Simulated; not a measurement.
# Ba2Sb2W2, PBE: a self-consistent calculation at fixed positions

Program: an electronic-structure code (development build), plane waves with its own PAW datasets. The cell is a known structure type with other elements put in, then strained and with its atoms displaced. It was generated, and needn't be a real material.

## Input

Lengths are in Å, energies in eV and positions fractional. Keys for the starting density, mixing and convergence are left out.

```yaml
crystal:
  lattice:
    - [5.156928, 0.000316, 0.012977]
    - [-2.57819, 4.461149, -0.006776]
    - [0.023882, -0.00061, 9.446553]
  atoms:
    - { symbol: Ba, position: [0.000427, 0.005875, 0.996769] }
    - { symbol: Ba, position: [0.994887, 0.988845, 0.487305] }
    - { symbol: Sb, position: [0.651582, 0.32131, 0.259603] }
    - { symbol: Sb, position: [0.314985, 0.652901, 0.740151] }
    - { symbol: W, position: [0.346405, 0.673153, 0.247563] }
    - { symbol: W, position: [0.665836, 0.33706, 0.75605] }
kpoints:
  mp_grid: { grid: [4, 4, 2], shift: [0.0, 0.0, 0.5] }
magnetization:
  spin_polarized: false
scf:
  occupations: { method: fermi_dirac }
  lower_state_search: "off"
hamiltonian:
  pseudopotentials: { kind: paw }
  xc: pbe
basis:
  ecutwfc: 420
```

## Result

- Free energy: -45632.4974 eV per cell, -7605.4162 eV per atom (its zero depends on the PAW datasets)
- Energy extrapolated to zero smearing: -45632.2827 eV per cell
- Valence electrons: 78
- k-points at the start of the run: 16
- Spin: not polarised

Electrons near each atom are the smooth valence density's integral over a sphere (radii in Å: Ba 1.40, Sb 1.40, W 1.40). The spheres may overlap, only waves up to 11 Å⁻¹ are summed, and the values aren't ionic charges.

| Atom | Electrons |
|---|---|
| Ba 1 | 7.34 |
| Ba 2 | 7.35 |
| Sb 3 | 13.07 |
| Sb 4 | 13.05 |
| W 5 | 12.02 |
| W 6 | 12.00 |

Long-wave Fourier components of the smooth valence density, as its integral over the cell times exp(-iG·r), in electrons:

| h k l | d, Å | Re | Im |
|---|---|---|---|
| 0 0 1 | 9.447 | -1.00 | -0.53 |
| 0 0 2 | 4.723 | -32.2 | 1.69 |
| 1 0 0 | 4.465 | -10.6 | -0.57 |
| 1 -1 0 | 4.465 | -9.61 | -0.23 |
| 0 1 0 | 4.461 | -10.1 | -0.40 |
| 1 0 1 | 4.044 | 3.17 | 2.44 |
| 1 -1 1 | 4.043 | -1.49 | -0.69 |
| 0 1 -1 | 4.034 | 2.50 | 1.68 |
| 0 1 1 | 4.034 | -1.64 | -3.09 |
| 1 0 -1 | 4.030 | -2.38 | -2.23 |
| 1 -1 -1 | 4.030 | 2.38 | 1.06 |
| 1 -1 2 | 3.252 | 27.3 | 0.81 |
| 1 0 2 | 3.252 | 22.7 | 1.17 |
| 0 1 -2 | 3.244 | 22.2 | -0.13 |

This state isn't known to be the ground state.
